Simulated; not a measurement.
# BiLa, PBE with spin-orbit coupling: a self-consistent calculation at fixed positions

Program: an electronic-structure code (development build), plane waves with its own PAW datasets. The cell is a known structure type with other elements put in, at an estimated volume. It was generated, and needn't be a real material.

## Input

Lengths are in Å, energies in eV and positions fractional. Keys for the starting density, mixing and convergence are left out.

```yaml
crystal:
  lattice:
    - [4.035584, 0.0, 0.0]
    - [0.0, 4.035584, 0.0]
    - [0.0, 0.0, 4.035584]
  atoms:
    - { symbol: Bi, position: [0.0, 0.0, 0.0] }
    - { symbol: La, position: [0.5, 0.5, 0.5] }
kpoints:
  mp_grid: { grid: [5, 5, 5], shift: [0.5, 0.5, 0.5] }
magnetization:
  noncollinear: true
  spin_orbit: true
scf:
  occupations: { method: fermi_dirac }
hamiltonian:
  pseudopotentials: { kind: paw_fr }
  xc: pbe
basis:
  ecutwfc: 420
```

## Result

- Free energy: -18695.5127 eV per cell, -9347.7564 eV per atom (its zero depends on the PAW datasets)
- Energy extrapolated to zero smearing: -18695.4759 eV per cell
- Valence electrons: 26
- k-points at the start of the run: 10
- Spin: spinor wavefunctions, with every site's spin moment under 0.01 μB

Electrons near each atom are the smooth valence density's integral over a sphere (radii in Å: Bi 1.40, La 1.40). The spheres may overlap, only waves up to 11 Å⁻¹ are summed, and the values aren't ionic charges.

| Atom | Electrons |
|---|---|
| Bi 1 | 13.01 |
| La 2 | 8.18 |

Long-wave Fourier components of the smooth valence density, as its integral over the cell times exp(-iG·r), in electrons:

| h k l | d, Å | Re | Im |
|---|---|---|---|
| 0 0 1 | 4.036 | 4.42 | 0.00 |
| 0 1 0 | 4.036 | 4.42 | 0.00 |
| 1 0 0 | 4.036 | 4.42 | 0.00 |
| 0 1 1 | 2.854 | 11.1 | 0.00 |
| 0 1 -1 | 2.854 | 11.1 | 0.00 |
| 1 0 1 | 2.854 | 11.1 | 0.00 |
| 1 0 -1 | 2.854 | 11.1 | 0.00 |
| 1 1 0 | 2.854 | 11.1 | 0.00 |
| 1 -1 0 | 2.854 | 11.1 | 0.00 |
| 1 1 1 | 2.330 | 3.19 | 0.00 |
| 1 1 -1 | 2.330 | 3.19 | 0.00 |
| 1 -1 1 | 2.330 | 3.19 | 0.00 |
| 1 -1 -1 | 2.330 | 3.19 | 0.00 |
| 0 0 2 | 2.018 | 5.82 | 0.00 |

This state isn't known to be the ground state.
